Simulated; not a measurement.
# Y2Cr2O8PbGeS4Li2, PBE: a self-consistent calculation at fixed positions

Program: an electronic-structure code (development build), plane waves with its own PAW datasets. The cell is a stack of two films. It was generated, and needn't be a real material.

## Input

Lengths are in Å, energies in eV and positions fractional. Keys for the starting density, mixing and convergence are left out.

```yaml
crystal:
  lattice:
    - [6.048157, 0.009236, 0.041974]
    - [-1.348154, 5.791477, -0.015755]
    - [0.068382, -0.010611, 9.776937]
  atoms:
    - { symbol: "Y", position: [0.365539, 0.120688, 0.266588] }
    - { symbol: "Y", position: [0.77042, 0.757442, 0.378911] }
    - { symbol: Cr, position: [0.586216, 0.924222, 0.022355] }
    - { symbol: Cr, position: [0.977241, 0.521303, 0.150108] }
    - { symbol: O, position: [0.421174, 0.470049, 0.422959] }
    - { symbol: O, position: [0.492718, 0.976937, 0.433917] }
    - { symbol: O, position: [0.041252, 0.088374, 0.406818] }
    - { symbol: O, position: [0.157826, 0.343719, 0.147804] }
    - { symbol: O, position: [0.717465, 0.412467, 0.219247] }
    - { symbol: O, position: [0.404739, 0.077489, 0.01574] }
    - { symbol: O, position: [0.086474, 0.783622, 0.22849] }
    - { symbol: O, position: [0.623435, 0.9046, 0.196002] }
    - { symbol: Pb, position: [0.330393, 0.657983, 0.877143] }
    - { symbol: Ge, position: [0.834989, 0.180935, 0.878855] }
    - { symbol: S, position: [0.975099, 0.342101, 0.675418] }
    - { symbol: S, position: [0.851697, 0.804577, 0.87914] }
    - { symbol: S, position: [0.495193, 0.83254, 0.577098] }
    - { symbol: S, position: [0.489294, 0.213564, 0.886767] }
    - { symbol: Li, position: [0.312857, 0.171935, 0.632373] }
    - { symbol: Li, position: [0.834398, 0.685067, 0.641568] }
kpoints:
  mp_grid: { grid: [3, 3, 2], shift: [0.0, 0.0, 0.5] }
magnetization:
  spin_polarized: false
scf:
  occupations: { method: fermi_dirac }
  lower_state_search: "off"
hamiltonian:
  pseudopotentials: { kind: paw }
  xc: pbe
basis:
  ecutwfc: 420
```

## Result

- Free energy: -39211.1419 eV per cell, -1960.5571 eV per atom (its zero depends on the PAW datasets)
- Energy extrapolated to zero smearing: -39210.9043 eV per cell
- Valence electrons: 156
- k-points at the start of the run: 9
- Spin: not polarised

Electrons near each atom are the smooth valence density's integral over a sphere (radii in Å: Y 1.40, Cr 1.40, O 0.95, Pb 1.40, Ge 1.40, S 1.32, Li 1.40). The spheres may overlap, only waves up to 11 Å⁻¹ are summed, and the values aren't ionic charges.

| Atom | Electrons |
|---|---|
| Y 1 | 8.96 |
| Y 2 | 8.96 |
| Cr 3 | 15.67 |
| Cr 4 | 15.22 |
| O 5 | 5.42 |
| O 6 | 5.80 |
| O 7 | 5.49 |
| O 8 | 5.64 |
| O 9 | 5.66 |
| O 10 | 6.15 |
| O 11 | 5.68 |
| O 12 | 5.71 |
| Pb 13 | 12.04 |
| Ge 14 | 13.40 |
| S 15 | 5.22 |
| S 16 | 5.40 |
| S 17 | 5.73 |
| S 18 | 6.49 |
| Li 19 | 2.49 |
| Li 20 | 2.79 |

Long-wave Fourier components of the smooth valence density, as its integral over the cell times exp(-iG·r), in electrons:

| h k l | d, Å | Re | Im |
|---|---|---|---|
| 0 0 1 | 9.776 | 26.4 | -22.9 |
| 1 0 0 | 5.892 | -10.7 | 9.13 |
| 0 1 0 | 5.793 | 14.5 | 3.51 |
| 1 0 1 | 5.076 | -2.67 | 2.96 |
| 1 0 -1 | 5.018 | 0.67 | 7.05 |
| 0 1 -1 | 4.989 | -1.66 | -3.96 |
| 0 1 1 | 4.979 | 6.75 | -2.49 |
| 0 0 2 | 4.888 | -0.64 | 15.2 |
| 1 -1 0 | 4.693 | -19.4 | 14.8 |
| 1 -1 1 | 4.251 | -46.8 | 8.48 |
| 1 -1 -1 | 4.211 | -8.70 | 13.8 |
| 1 0 2 | 3.787 | -25.4 | -9.60 |
| 0 1 -2 | 3.740 | 17.2 | -9.29 |
| 1 0 -2 | 3.738 | -17.2 | 12.3 |

This state isn't known to be the ground state.
